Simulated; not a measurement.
# Pb2Tl4Zr2S8, PBE: a self-consistent calculation at fixed positions

Program: an electronic-structure code (development build), plane waves with its own PAW datasets. The cell matches entry 4337049 of the Crystallography Open Database, at 0.994 times its volume per atom.

## Input

Lengths are in Å, energies in eV and positions fractional. Keys for the starting density, mixing and convergence are left out.

```yaml
crystal:
  lattice:
    - [0.0, 8.198003, 0.0]
    - [7.71245, -4.099001, 0.0]
    - [2.204069, 0.0, -6.367475]
  atoms:
    - { symbol: Pb, position: [0.62385, 0.0, 0.75] }
    - { symbol: Pb, position: [0.37615, 0.0, 0.25] }
    - { symbol: Tl, position: [0.62381, 0.4984, 0.76771] }
    - { symbol: Tl, position: [0.12541, 0.5016, 0.73229] }
    - { symbol: Tl, position: [0.37619, 0.5016, 0.23229] }
    - { symbol: Tl, position: [0.87459, 0.4984, 0.26771] }
    - { symbol: Zr, position: [0.1226, 0.0, 0.75] }
    - { symbol: Zr, position: [0.8774, 0.0, 0.25] }
    - { symbol: S, position: [0.2008, 0.1932, 0.9984] }
    - { symbol: S, position: [0.0076, 0.8068, 0.5016] }
    - { symbol: S, position: [0.7992, 0.8068, 0.0016] }
    - { symbol: S, position: [0.9924, 0.1932, 0.4984] }
    - { symbol: S, position: [0.4457, 0.2132, 0.5359] }
    - { symbol: S, position: [0.2325, 0.7868, 0.9641] }
    - { symbol: S, position: [0.5543, 0.7868, 0.4641] }
    - { symbol: S, position: [0.7675, 0.2132, 0.0359] }
kpoints:
  mp_grid: { grid: [3, 3, 3], shift: [0.0, 0.5, 0.5] }
magnetization:
  spin_polarized: false
scf:
  occupations: { method: fermi_dirac }
  lower_state_search: "off"
hamiltonian:
  pseudopotentials: { kind: paw }
  xc: pbe
basis:
  ecutwfc: 420
```

## Result

- Free energy: -85187.9065 eV per cell, -5324.2442 eV per atom (its zero depends on the PAW datasets)
- Energy extrapolated to zero smearing: -85187.9062 eV per cell
- Valence electrons: 152
- k-points at the start of the run: 10
- Spin: not polarised

Electrons near each atom are the smooth valence density's integral over a sphere (radii in Å: Pb 1.40, Tl 1.40, Zr 1.40, S 1.32). The spheres may overlap, only waves up to 11 Å⁻¹ are summed, and the values aren't ionic charges.

| Atom | Electrons |
|---|---|
| Pb 1 | 11.88 |
| Pb 2 | 11.88 |
| Tl 3 | 11.17 |
| Tl 4 | 11.17 |
| Tl 5 | 11.17 |
| Tl 6 | 11.17 |
| Zr 7 | 9.98 |
| Zr 8 | 9.98 |
| S 9 | 5.37 |
| S 10 | 5.37 |
| S 11 | 5.37 |
| S 12 | 5.37 |
| S 13 | 5.32 |
| S 14 | 5.32 |
| S 15 | 5.32 |
| S 16 | 5.32 |

Long-wave Fourier components of the smooth valence density, as its integral over the cell times exp(-iG·r), in electrons:

| h k l | d, Å | Re | Im |
|---|---|---|---|
| 0 1 0 | 7.288 | 11.7 | 0.00 |
| 1 0 0 | 7.145 | 2.13 | 0.00 |
| 1 -1 0 | 7.145 | 2.13 | 0.00 |
| 1 -1 -1 | 5.185 | -0.15 | 0.00 |
| 1 0 1 | 5.185 | 0.15 | 0.00 |
| 1 -1 1 | 4.415 | 0.24 | 0.00 |
| 1 0 -1 | 4.415 | -0.24 | 0.00 |
| 1 -2 0 | 4.180 | -1.64 | 0.00 |
| 1 1 0 | 4.180 | -1.64 | 0.00 |
| 2 -1 0 | 4.099 | -2.29 | 0.00 |
| 1 1 1 | 4.057 | 1.05 | 0.00 |
| 1 -2 -1 | 4.057 | -1.05 | 0.00 |
| 0 2 0 | 3.644 | 41.7 | 0.00 |
| 2 0 0 | 3.573 | 0.65 | 0.00 |

This state isn't known to be the ground state.
